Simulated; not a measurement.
# Cu2Ta2N2, a composed functional: a self-consistent calculation at fixed positions

Program: an electronic-structure code (development build), plane waves with its own PAW datasets. The cell is a known structure type with other elements put in, at an estimated volume. It was generated, and needn't be a real material.

## Input

Lengths are in Å, energies in eV and positions fractional. Keys for the starting density, mixing and convergence are left out.

```yaml
crystal:
  lattice:
    - [3.044278, 0.0, 0.0]
    - [0.0, 3.044278, 0.0]
    - [0.0, 0.0, 7.707033]
  atoms:
    - { symbol: Cu, position: [0.0, 0.5, 0.9], spin: 1.0 }
    - { symbol: Cu, position: [0.5, 0.0, 0.1], spin: 1.0 }
    - { symbol: Ta, position: [0.0, 0.5, 0.335] }
    - { symbol: Ta, position: [0.5, 0.0, 0.665] }
    - { symbol: "N", position: [0.0, 0.5, 0.617] }
    - { symbol: "N", position: [0.5, 0.0, 0.383] }
kpoints:
  mp_grid: { grid: [4, 4, 1], shift: [0, 0, 0] }
magnetization:
  spin_polarized: true
scf:
  occupations: { method: fermi_dirac, width: 0.0698 }
hamiltonian:
  pseudopotentials: { kind: paw }
  xc:
    exchange: pbe
    correlation: pbe
    exx: { coeff: 0.157, omega: 0.269 }
basis:
  ecutwfc: 420
```

## Result

The hybrid ran on the mesh above. Its free energy and density were then corrected to a 6×6×3 mesh, by adding the change that a PBE run showed between the two meshes.

- Free energy: -33884.7565 eV per cell, -5647.4594 eV per atom (its zero depends on the PAW datasets)
- Valence electrons: 74
- k-points at the start of the run: 6
- Spin: collinear
- Total spin moment of the cell: about -0.8 μB

Electrons near each atom are the smooth valence density's integral over a sphere (radii in Å: Cu 1.40, Ta 1.40, N 1.02). The spheres may overlap, only waves up to 11 Å⁻¹ are summed, and the values aren't ionic charges. The spin moments are the program's own, from other spheres that don't overlap.

| Atom | Electrons | Spin moment, μB |
|---|---|---|
| Cu 1 | 18.67 | -0.05 |
| Cu 2 | 18.67 | -0.05 |
| Ta 3 | 11.40 | -0.14 |
| Ta 4 | 11.40 | -0.14 |
| N 5 | 5.10 | -0.02 |
| N 6 | 5.10 | -0.02 |

Long-wave Fourier components of the smooth valence density, as its integral over the cell times exp(-iG·r), in electrons:

| h k l | d, Å | Re | Im |
|---|---|---|---|
| 0 0 1 | 7.707 | 10.7 | 0.00 |
| 0 0 2 | 3.853 | 2.70 | 0.00 |
| 0 1 1 | 2.831 | 0.00 | -10.6 |
| 0 1 -1 | 2.831 | 0.00 | 10.6 |
| 1 0 1 | 2.831 | 0.00 | 10.6 |
| 1 0 -1 | 2.831 | 0.00 | -10.6 |
| 0 0 3 | 2.569 | 5.79 | 0.00 |
| 0 1 2 | 2.389 | 0.00 | -27.5 |
| 0 1 -2 | 2.389 | 0.00 | 27.5 |
| 1 0 2 | 2.389 | 0.00 | 27.5 |
| 1 0 -2 | 2.389 | 0.00 | -27.5 |
| 1 1 0 | 2.153 | -36.5 | 0.00 |
| 1 -1 0 | 2.153 | -36.5 | 0.00 |
| 1 1 1 | 2.073 | -11.8 | 0.00 |

This state isn't known to be the ground state.
